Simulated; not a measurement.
# Er2P2, r2SCAN: a self-consistent calculation at fixed positions

Program: an electronic-structure code (development build), plane waves with its own PAW datasets. The cell is a known structure type with other elements put in, at an estimated volume. It was generated, and needn't be a real material.

## Input

Lengths are in Å, energies in eV and positions fractional. Keys for the starting density, mixing and convergence are left out.

```yaml
crystal:
  lattice:
    - [5.57523722, 2.78761861, 2.78761861]
    - [2.78761861, 5.57523722, 2.78761861]
    - [2.78761861, 2.78761861, 5.57523722]
  atoms:
    - { symbol: Er, position: [0.0, 0.0, 0.0], spin: 3.0 }
    - { symbol: Er, position: [0.5, 0.5, 0.5], spin: -3.0 }
    - { symbol: P, position: [0.25, 0.25, 0.25] }
    - { symbol: P, position: [0.75, 0.75, 0.75] }
kpoints:
  mp_grid: { grid: [5, 5, 5], shift: [0.5, 0.5, 0.5] }
magnetization:
  spin_polarized: true
scf:
  occupations: { method: fermi_dirac, width: 0.0926 }
hamiltonian:
  pseudopotentials: { kind: paw }
  xc: r2scan
basis:
  ecutwfc: 500
```

## Result

- Free energy: -25724.8201 eV per cell, -6431.2050 eV per atom (its zero depends on the PAW datasets)
- Energy extrapolated to zero smearing: -25724.8117 eV per cell
- Valence electrons: 54
- k-points at the start of the run: 19
- Spin: collinear
- Total spin moment of the cell: about 0.0 μB

Electrons near each atom are the smooth valence density's integral over a sphere (radii in Å: Er 1.40, P 1.39). The spheres may overlap, only waves up to 11 Å⁻¹ are summed, and the values aren't ionic charges. The spin moments are the program's own, from other spheres that don't overlap.

| Atom | Electrons | Spin moment, μB |
|---|---|---|
| Er 1 | 19.84 | 2.96 |
| Er 2 | 19.84 | -2.96 |
| P 3 | 4.72 | 0.00 |
| P 4 | 4.72 | 0.00 |

Long-wave Fourier components of the smooth valence density, as its integral over the cell times exp(-iG·r), in electrons:

| h k l | d, Å | Re | Im |
|---|---|---|---|
| 2 2 2 | 3.219 | 25.7 | 0.00 |
| 0 1 1 | 3.219 | 25.7 | 0.00 |
| 1 0 1 | 3.219 | 25.7 | 0.00 |
| 1 1 0 | 3.219 | 25.7 | 0.00 |
| 1 1 2 | 2.788 | 30.4 | 0.00 |
| 1 2 1 | 2.788 | 30.4 | 0.00 |
| 2 1 1 | 2.788 | 30.4 | 0.00 |
| 3 2 3 | 1.971 | 20.3 | 0.00 |
| 0 1 -1 | 1.971 | 20.3 | 0.00 |
| 1 0 -1 | 1.971 | 20.3 | 0.00 |
| 1 -1 0 | 1.971 | 20.3 | 0.00 |
| 2 3 3 | 1.971 | 20.3 | 0.00 |
| 3 3 2 | 1.971 | 20.3 | 0.00 |
| 0 0 2 | 1.681 | 16.3 | 0.00 |

This state isn't known to be the ground state. An open f shell has many self-consistent states, and a run often ends in a higher one.
